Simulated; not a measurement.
# NaBeH3, HSE06: a self-consistent calculation at fixed positions

Program: an electronic-structure code (development build), plane waves with its own PAW datasets. The cell is strained, with displaced atoms. It was generated, and needn't be a real material.

## Input

Lengths are in Å, energies in eV and positions fractional. Keys for the starting density, mixing and convergence are left out.

```yaml
crystal:
  lattice:
    - [3.291808, -0.007811, 0.010926]
    - [-0.007811, 3.292039, -0.004483]
    - [0.010926, -0.004483, 3.296945]
  atoms:
    - { symbol: Na, position: [0.525671, 0.555942, 0.48169] }
    - { symbol: Be, position: [0.965741, 0.956988, 0.980846] }
    - { symbol: H, position: [0.039008, 0.065284, 0.424925] }
    - { symbol: H, position: [0.48225, 0.015436, 0.993514] }
    - { symbol: H, position: [0.000195, 0.530789, 0.982654] }
kpoints:
  mp_grid: { grid: [4, 4, 4], shift: [0, 0, 0] }
magnetization:
  spin_polarized: false
scf:
  occupations: { method: fermi_dirac, width: 0.0647 }
hamiltonian:
  pseudopotentials: { kind: paw }
  xc: hse06
basis:
  ecutwfc: 420
```

## Result

The hybrid ran on the mesh above. Its free energy and density were then corrected to a 6×6×6 mesh, by adding the change that a PBE run showed between the two meshes.

- Free energy: -1627.1478 eV per cell, -325.4296 eV per atom (its zero depends on the PAW datasets)
- Valence electrons: 14
- k-points at the start of the run: 36
- Spin: not polarised

Electrons near each atom are the smooth valence density's integral over a sphere (radii in Å: Na 1.40, Be 1.31, H 0.66). The spheres may overlap, only waves up to 11 Å⁻¹ are summed, and the values aren't ionic charges.

| Atom | Electrons |
|---|---|
| Na 1 | 8.48 |
| Be 2 | 2.27 |
| H 3 | 0.71 |
| H 4 | 0.71 |
| H 5 | 0.74 |

Long-wave Fourier components of the smooth valence density, as its integral over the cell times exp(-iG·r), in electrons:

| h k l | d, Å | Re | Im |
|---|---|---|---|
| 0 0 1 | 3.297 | -5.31 | -0.98 |
| 0 1 0 | 3.292 | -5.11 | 2.41 |
| 1 0 0 | 3.292 | -5.38 | 1.02 |
| 1 0 1 | 2.337 | 5.49 | -0.40 |
| 1 -1 0 | 2.333 | 5.35 | 0.91 |
| 0 1 -1 | 2.333 | 5.07 | -1.93 |
| 0 1 1 | 2.326 | 5.25 | -1.30 |
| 1 1 0 | 2.322 | 4.54 | -2.95 |
| 1 0 -1 | 2.322 | 5.37 | -1.22 |
| 1 -1 1 | 1.911 | -6.15 | -2.16 |
| 1 1 1 | 1.901 | -6.12 | 2.09 |
| 1 -1 -1 | 1.899 | -6.45 | -0.36 |
| 1 1 -1 | 1.896 | -5.25 | 3.69 |
| 0 0 2 | 1.648 | 5.22 | 1.41 |

This state isn't known to be the ground state.
